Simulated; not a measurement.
# PtCdC6N6, a composed functional: a self-consistent calculation at fixed positions

Program: an electronic-structure code (development build), plane waves with its own PAW datasets. The cell matches entry 4100927 of the Crystallography Open Database, at 1.000 times its volume per atom.

## Input

Lengths are in Å, energies in eV and positions fractional. Keys for the starting density, mixing and convergence are left out.

```yaml
crystal:
  lattice:
    - [0.0, 5.4614, 5.4614]
    - [5.4614, 0.0, 5.4614]
    - [5.4614, 5.4614, 0.0]
  atoms:
    - { symbol: Pt, position: [0.0, 0.0, 0.0] }
    - { symbol: Cd, position: [0.5, 0.5, 0.5] }
    - { symbol: C, position: [0.8137, 0.1863, 0.8137] }
    - { symbol: C, position: [0.8137, 0.1863, 0.1863] }
    - { symbol: C, position: [0.1863, 0.8137, 0.1863] }
    - { symbol: C, position: [0.1863, 0.8137, 0.8137] }
    - { symbol: C, position: [0.8137, 0.8137, 0.1863] }
    - { symbol: C, position: [0.1863, 0.1863, 0.8137] }
    - { symbol: "N", position: [0.7145, 0.2855, 0.7145] }
    - { symbol: "N", position: [0.7145, 0.2855, 0.2855] }
    - { symbol: "N", position: [0.2855, 0.7145, 0.2855] }
    - { symbol: "N", position: [0.2855, 0.7145, 0.7145] }
    - { symbol: "N", position: [0.7145, 0.7145, 0.2855] }
    - { symbol: "N", position: [0.2855, 0.2855, 0.7145] }
kpoints:
  mp_grid: { grid: [3, 3, 3], shift: [0.0, 0.0, 0.0] }
magnetization:
  spin_polarized: false
scf:
  occupations: { method: gaussian, width: 0.0129 }
  lower_state_search: "off"
hamiltonian:
  pseudopotentials: { kind: paw }
  xc: { exchange: { slater: 0.85, rpbe: 0.15 }, correlation: pbe }
basis:
  ecutwfc: 420
```

## Result

- Free energy: -23954.1923 eV per cell, -1711.0137 eV per atom (its zero depends on the PAW datasets)
- Energy extrapolated to zero smearing: -23954.1923 eV per cell
- Valence electrons: 92
- k-points at the start of the run: 4
- Spin: not polarised

Electrons near each atom are the smooth valence density's integral over a sphere (radii in Å: Pt 1.40, Cd 1.40, C 1.06, N 1.02). The spheres may overlap, only waves up to 11 Å⁻¹ are summed, and the values aren't ionic charges.

| Atom | Electrons |
|---|---|
| Pt 1 | 17.72 |
| Cd 2 | 18.65 |
| C 3 | 4.95 |
| C 4 | 4.95 |
| C 5 | 4.95 |
| C 6 | 4.95 |
| C 7 | 4.95 |
| C 8 | 4.95 |
| N 9 | 5.48 |
| N 10 | 5.48 |
| N 11 | 5.48 |
| N 12 | 5.48 |
| N 13 | 5.48 |
| N 14 | 5.48 |

Long-wave Fourier components of the smooth valence density, as its integral over the cell times exp(-iG·r), in electrons:

| h k l | d, Å | Re | Im |
|---|---|---|---|
| 0 0 1 | 6.306 | -0.24 | 0.00 |
| 0 1 0 | 6.306 | -0.24 | 0.00 |
| 1 0 0 | 6.306 | -0.24 | 0.00 |
| 1 1 1 | 6.306 | -0.24 | 0.00 |
| 0 1 1 | 5.461 | 50.8 | 0.00 |
| 1 0 1 | 5.461 | 50.8 | 0.00 |
| 1 1 0 | 5.461 | 50.8 | 0.00 |
| 0 1 -1 | 3.862 | 19.8 | 0.00 |
| 1 0 -1 | 3.862 | 19.8 | 0.00 |
| 1 1 2 | 3.862 | 19.8 | 0.00 |
| 1 2 1 | 3.862 | 19.8 | 0.00 |
| 1 -1 0 | 3.862 | 19.8 | 0.00 |
| 2 1 1 | 3.862 | 19.8 | 0.00 |
| 0 1 2 | 3.293 | -2.08 | 0.00 |

This state isn't known to be the ground state.
